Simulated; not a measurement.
# NiF6Pt, r2SCAN +U: a self-consistent calculation at fixed positions

Program: an electronic-structure code (development build), plane waves with its own PAW datasets. The cell matches entry 1536617 of the Crystallography Open Database, at 1.002 times its volume per atom.

## Input

Lengths are in Å, energies in eV and positions fractional. Keys for the starting density, mixing and convergence are left out.

```yaml
crystal:
  lattice:
    - [2.46637844, 1.42396584, 4.56254998]
    - [-2.46637844, 1.42396584, 4.56254998]
    - [0.0, -2.84793169, 4.56254998]
  atoms:
    - { symbol: Ni, position: [0.5, 0.5, 0.5] }
    - { symbol: F, position: [0.242, 0.627, 0.882] }
    - { symbol: F, position: [0.882, 0.242, 0.627] }
    - { symbol: F, position: [0.627, 0.882, 0.242] }
    - { symbol: F, position: [0.758, 0.373, 0.118] }
    - { symbol: F, position: [0.118, 0.758, 0.373] }
    - { symbol: F, position: [0.373, 0.118, 0.758] }
    - { symbol: Pt, position: [0.0, 0.0, 0.0] }
kpoints:
  mp_grid: { grid: [5, 5, 5], shift: [0.5, 0.5, 0.5] }
magnetization:
  spin_polarized: true
scf:
  occupations: { method: fermi_dirac }
hamiltonian:
  pseudopotentials: { kind: paw }
  xc: r2scan
  hubbard:
    projectors: atomic
    sites: [{ species: Ni, l: d, u: 3.18, j: 0.94 }]
basis:
  ecutwfc: 500
```

## Result

- Free energy: -23237.5942 eV per cell, -2904.6993 eV per atom (its zero depends on the PAW datasets)
- Energy extrapolated to zero smearing: -23237.5942 eV per cell
- Valence electrons: 78
- k-points at the start of the run: 23
- Spin: collinear
- Total spin moment of the cell: about 2.0 μB

Electrons near each atom are the smooth valence density's integral over a sphere (radii in Å: Ni 1.38, F 0.96, Pt 1.40). The spheres may overlap, only waves up to 11 Å⁻¹ are summed, and the values aren't ionic charges. The spin moments are the program's own, from other spheres that don't overlap.

| Atom | Electrons | Spin moment, μB |
|---|---|---|
| Ni 1 | 17.77 | 1.74 |
| F 2 | 6.79 | 0.02 |
| F 3 | 6.79 | 0.02 |
| F 4 | 6.79 | 0.02 |
| F 5 | 6.79 | 0.02 |
| F 6 | 6.79 | 0.02 |
| F 7 | 6.79 | 0.02 |
| Pt 8 | 17.88 | 0.03 |

Eigenvalues of the Hubbard occupation matrices (spin up; spin down):

- Ni 1 3d: 0.99 0.99 1.00 1.00 1.00; 0.15 0.15 1.00 1.00 1.00

Long-wave Fourier components of the smooth valence density, as its integral over the cell times exp(-iG·r), in electrons:

| h k l | d, Å | Re | Im |
|---|---|---|---|
| 1 1 1 | 4.562 | -1.33 | 0.00 |
| 1 0 0 | 4.078 | -0.77 | 0.00 |
| 0 1 0 | 4.078 | -0.77 | 0.00 |
| 0 0 1 | 4.078 | -0.77 | 0.00 |
| 1 0 1 | 3.624 | 31.1 | 0.00 |
| 0 1 1 | 3.624 | 31.1 | 0.00 |
| 1 1 0 | 3.624 | 31.1 | 0.00 |
| 2 1 1 | 2.671 | 18.1 | 0.00 |
| 1 1 2 | 2.671 | 18.1 | 0.00 |
| 1 2 1 | 2.671 | 18.1 | 0.00 |
| 1 -1 0 | 2.466 | 7.11 | 0.00 |
| 1 0 -1 | 2.466 | 7.11 | 0.00 |
| 0 1 -1 | 2.466 | 7.11 | 0.00 |
| 2 1 2 | 2.305 | -4.41 | 0.00 |

This state isn't known to be the ground state.
